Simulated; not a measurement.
# CsZnCl3, LDA: a self-consistent calculation at fixed positions

Program: an electronic-structure code (development build), plane waves with its own PAW datasets. The cell is a known structure type with other elements put in, then strained and with its atoms displaced. It was generated, and needn't be a real material.

## Input

Lengths are in Å, energies in eV and positions fractional. Keys for the starting density, mixing and convergence are left out.

```yaml
crystal:
  lattice:
    - [4.832026, 0.014197, 0.129419]
    - [0.014197, 4.861465, 0.026308]
    - [0.129419, 0.026308, 4.718299]
  atoms:
    - { symbol: Cs, position: [0.987107, 0.071112, 0.98732] }
    - { symbol: Zn, position: [0.572001, 0.522158, 0.5041] }
    - { symbol: Cl, position: [0.466603, 0.513725, 0.985098] }
    - { symbol: Cl, position: [0.006962, 0.516625, 0.493632] }
    - { symbol: Cl, position: [0.461346, 0.02831, 0.523413] }
kpoints:
  mp_grid: { grid: [4, 4, 4], shift: [0.5, 0.5, 0.0] }
magnetization:
  spin_polarized: false
scf:
  occupations: { method: cold, width: 0.1014 }
  lower_state_search: "off"
hamiltonian:
  pseudopotentials: { kind: paw }
  xc: lda
basis:
  ecutwfc: 420
```

## Result

- Free energy: -11890.3497 eV per cell, -2378.0699 eV per atom (its zero depends on the PAW datasets)
- Energy extrapolated to zero smearing: -11890.3497 eV per cell
- Valence electrons: 42
- k-points at the start of the run: 32
- Spin: not polarised

Electrons near each atom are the smooth valence density's integral over a sphere (radii in Å: Cs 1.40, Zn 1.40, Cl 1.28). The spheres may overlap, only waves up to 11 Å⁻¹ are summed, and the values aren't ionic charges.

| Atom | Electrons |
|---|---|
| Cs 1 | 6.73 |
| Zn 2 | 11.48 |
| Cl 3 | 6.27 |
| Cl 4 | 6.33 |
| Cl 5 | 6.24 |

Long-wave Fourier components of the smooth valence density, as its integral over the cell times exp(-iG·r), in electrons:

| h k l | d, Å | Re | Im |
|---|---|---|---|
| 0 1 0 | 4.861 | -10.3 | -1.00 |
| 1 0 0 | 4.827 | -8.53 | 2.25 |
| 0 0 1 | 4.713 | -9.73 | 1.78 |
| 1 0 1 | 3.467 | 7.70 | -4.41 |
| 1 1 0 | 3.434 | 6.78 | -5.53 |
| 1 -1 0 | 3.416 | 7.74 | -1.64 |
| 0 1 1 | 3.402 | 8.32 | -1.80 |
| 0 1 -1 | 3.366 | 7.91 | -2.56 |
| 1 0 -1 | 3.284 | 7.26 | -2.28 |
| 1 1 1 | 2.839 | 5.55 | 4.10 |
| 1 -1 1 | 2.807 | 3.67 | 6.61 |
| 1 -1 -1 | 2.726 | 3.08 | 5.62 |
| 1 1 -1 | 2.717 | 4.36 | 3.43 |
| 0 2 0 | 2.431 | 15.2 | -5.09 |

This state isn't known to be the ground state.
